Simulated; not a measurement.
# Hf4Cr8Se16, r2SCAN: a self-consistent calculation at fixed positions

Program: an electronic-structure code (development build), plane waves with its own PAW datasets. The cell is disordered. It was generated, and needn't be a real material.

## Input

Lengths are in Å, energies in eV and positions fractional. Keys for the starting density, mixing and convergence are left out.

```yaml
crystal:
  lattice:
    - [7.309313, 0.740615, 0.828052]
    - [-0.922916, 10.2128, -1.567831]
    - [-0.345267, 0.307912, 8.85354]
  atoms:
    - { symbol: Hf, position: [0.723808, 0.851456, 0.660216] }
    - { symbol: Hf, position: [0.198599, 0.188212, 0.788231] }
    - { symbol: Hf, position: [0.880139, 0.782955, 0.241926] }
    - { symbol: Hf, position: [0.032983, 0.619673, 0.511546] }
    - { symbol: Cr, position: [0.154518, 0.493571, 0.78554] }
    - { symbol: Cr, position: [0.569118, 0.986737, 0.257455] }
    - { symbol: Cr, position: [0.415486, 0.35363, 0.298744] }
    - { symbol: Cr, position: [0.320159, 0.130254, 0.100085] }
    - { symbol: Cr, position: [0.793726, 0.216258, 0.348587] }
    - { symbol: Cr, position: [0.70428, 0.485788, 0.130502] }
    - { symbol: Cr, position: [0.553603, 0.489384, 0.751504] }
    - { symbol: Cr, position: [0.625705, 0.154813, 0.779368] }
    - { symbol: Se, position: [0.89983, 0.702366, 0.893442] }
    - { symbol: Se, position: [0.122019, 0.284748, 0.485657] }
    - { symbol: Se, position: [0.859971, 0.345322, 0.872884] }
    - { symbol: Se, position: [0.066889, 0.339404, 0.183939] }
    - { symbol: Se, position: [0.404445, 0.951427, 0.851136] }
    - { symbol: Se, position: [0.544937, 0.742082, 0.955089] }
    - { symbol: Se, position: [0.459299, 0.17306, 0.505975] }
    - { symbol: Se, position: [0.686484, 0.478821, 0.44777] }
    - { symbol: Se, position: [0.927981, 0.083291, 0.573906] }
    - { symbol: Se, position: [0.195792, 0.806429, 0.01432] }
    - { symbol: Se, position: [0.965449, 0.010672, 0.985055] }
    - { symbol: Se, position: [0.373467, 0.921375, 0.525691] }
    - { symbol: Se, position: [0.149822, 0.003248, 0.329912] }
    - { symbol: Se, position: [0.110642, 0.86124, 0.732049] }
    - { symbol: Se, position: [0.434285, 0.665396, 0.549811] }
    - { symbol: Se, position: [0.357016, 0.405419, 0.005894] }
kpoints:
  mp_grid: { grid: [3, 2, 2], shift: [0.5, 0.0, 0.0] }
magnetization:
  spin_polarized: false
scf:
  occupations: { method: fermi_dirac }
  lower_state_search: "off"
hamiltonian:
  pseudopotentials: { kind: paw }
  xc: r2scan
basis:
  ecutwfc: 500
```

## Result

- Free energy: -177616.9021 eV per cell, -6343.4608 eV per atom (its zero depends on the PAW datasets)
- Energy extrapolated to zero smearing: -177616.2106 eV per cell
- Valence electrons: 472
- k-points at the start of the run: 8
- Spin: not polarised

Electrons near each atom are the smooth valence density's integral over a sphere (radii in Å: Hf 1.40, Cr 1.40, Se 1.40). The spheres may overlap, only waves up to 11 Å⁻¹ are summed, and the values aren't ionic charges.

| Atom | Electrons |
|---|---|
| Hf 1 | 23.59 |
| Hf 2 | 23.60 |
| Hf 3 | 23.54 |
| Hf 4 | 23.56 |
| Cr 5 | 12.77 |
| Cr 6 | 12.74 |
| Cr 7 | 12.85 |
| Cr 8 | 12.84 |
| Cr 9 | 12.75 |
| Cr 10 | 12.69 |
| Cr 11 | 12.70 |
| Cr 12 | 12.79 |
| Se 13 | 14.96 |
| Se 14 | 14.94 |
| Se 15 | 14.96 |
| Se 16 | 14.88 |
| Se 17 | 15.12 |
| Se 18 | 14.91 |
| Se 19 | 14.98 |
| Se 20 | 14.97 |
| Se 21 | 15.02 |
| Se 22 | 14.98 |
| Se 23 | 14.84 |
| Se 24 | 14.98 |
| Se 25 | 14.92 |
| Se 26 | 15.04 |
| Se 27 | 14.92 |
| Se 28 | 14.93 |

Long-wave Fourier components of the smooth valence density, as its integral over the cell times exp(-iG·r), in electrons:

| h k l | d, Å | Re | Im |
|---|---|---|---|
| 0 1 0 | 10.307 | 29.2 | -0.60 |
| 0 0 1 | 8.783 | -16.6 | 39.2 |
| 1 0 0 | 7.371 | 20.8 | -17.2 |
| 0 1 -1 | 7.093 | 15.6 | -7.26 |
| 0 1 1 | 6.340 | -21.8 | 14.8 |
| 1 1 0 | 6.003 | -33.1 | -10.9 |
| 1 -1 0 | 5.989 | 35.9 | -32.0 |
| 1 0 1 | 5.872 | 16.1 | -18.2 |
| 1 0 -1 | 5.445 | -12.3 | -5.05 |
| 1 -1 1 | 5.272 | -4.90 | -16.0 |
| 0 2 0 | 5.153 | -17.3 | 25.3 |
| 1 1 -1 | 4.964 | -3.81 | -10.2 |
| 1 1 1 | 4.948 | 11.5 | -8.87 |
| 0 2 -1 | 4.682 | -22.2 | 40.9 |

This state isn't known to be the ground state.
